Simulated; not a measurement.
# P2Mn2Ca2, HSE06: a self-consistent calculation at fixed positions

Program: an electronic-structure code (development build), plane waves with its own PAW datasets. The cell is a known structure type with other elements put in, at an estimated volume. It was generated, and needn't be a real material.

## Input

Lengths are in Å, energies in eV and positions fractional. Keys for the starting density, mixing and convergence are left out.

```yaml
crystal:
  lattice:
    - [4.285591, 0.0, 0.0]
    - [0.0, 4.285591, 0.0]
    - [0.0, 0.0, 7.320884]
  atoms:
    - { symbol: P, position: [0.25, 0.25, 0.7118] }
    - { symbol: P, position: [0.75, 0.75, 0.2882] }
    - { symbol: Mn, position: [0.75, 0.25, 0.5] }
    - { symbol: Mn, position: [0.25, 0.75, 0.5] }
    - { symbol: Ca, position: [0.25, 0.25, 0.1636] }
    - { symbol: Ca, position: [0.75, 0.75, 0.8364] }
kpoints:
  mp_grid: { grid: [3, 3, 2], shift: [0, 0, 0] }
magnetization:
  spin_polarized: false
scf:
  occupations: { method: gaussian, width: 0.1611 }
hamiltonian:
  pseudopotentials: { kind: paw }
  xc: hse06
basis:
  ecutwfc: 420
```

## Result

The hybrid ran on the mesh above. Its free energy and density were then corrected to a 4×4×3 mesh, by adding the change that a PBE run showed between the two meshes.

- Free energy: -12940.8738 eV per cell, -2156.8123 eV per atom (its zero depends on the PAW datasets)
- Valence electrons: 60
- k-points at the start of the run: 6
- Spin: not polarised

Electrons near each atom are the smooth valence density's integral over a sphere (radii in Å: P 1.39, Mn 1.40, Ca 1.40). The spheres may overlap, only waves up to 11 Å⁻¹ are summed, and the values aren't ionic charges.

| Atom | Electrons |
|---|---|
| P 1 | 4.39 |
| P 2 | 4.39 |
| Mn 3 | 14.16 |
| Mn 4 | 14.16 |
| Ca 5 | 8.36 |
| Ca 6 | 8.36 |

Long-wave Fourier components of the smooth valence density, as its integral over the cell times exp(-iG·r), in electrons:

| h k l | d, Å | Re | Im |
|---|---|---|---|
| 0 0 1 | 7.321 | -21.1 | 0.00 |
| 0 1 1 | 3.699 | -6.11 | 0.00 |
| 0 1 -1 | 3.699 | 6.11 | 0.00 |
| 1 0 1 | 3.699 | -6.11 | 0.00 |
| 1 0 -1 | 3.699 | 6.11 | 0.00 |
| 0 0 2 | 3.660 | 12.4 | 0.00 |
| 1 1 0 | 3.030 | 5.87 | 0.00 |
| 1 -1 0 | 3.030 | -5.87 | 0.00 |
| 1 1 1 | 2.800 | -24.6 | 0.00 |
| 1 1 -1 | 2.800 | -24.6 | 0.00 |
| 1 -1 1 | 2.800 | 24.6 | 0.00 |
| 1 -1 -1 | 2.800 | 24.6 | 0.00 |
| 0 1 2 | 2.783 | -10.4 | 0.00 |
| 0 1 -2 | 2.783 | 10.4 | 0.00 |

This state isn't known to be the ground state.
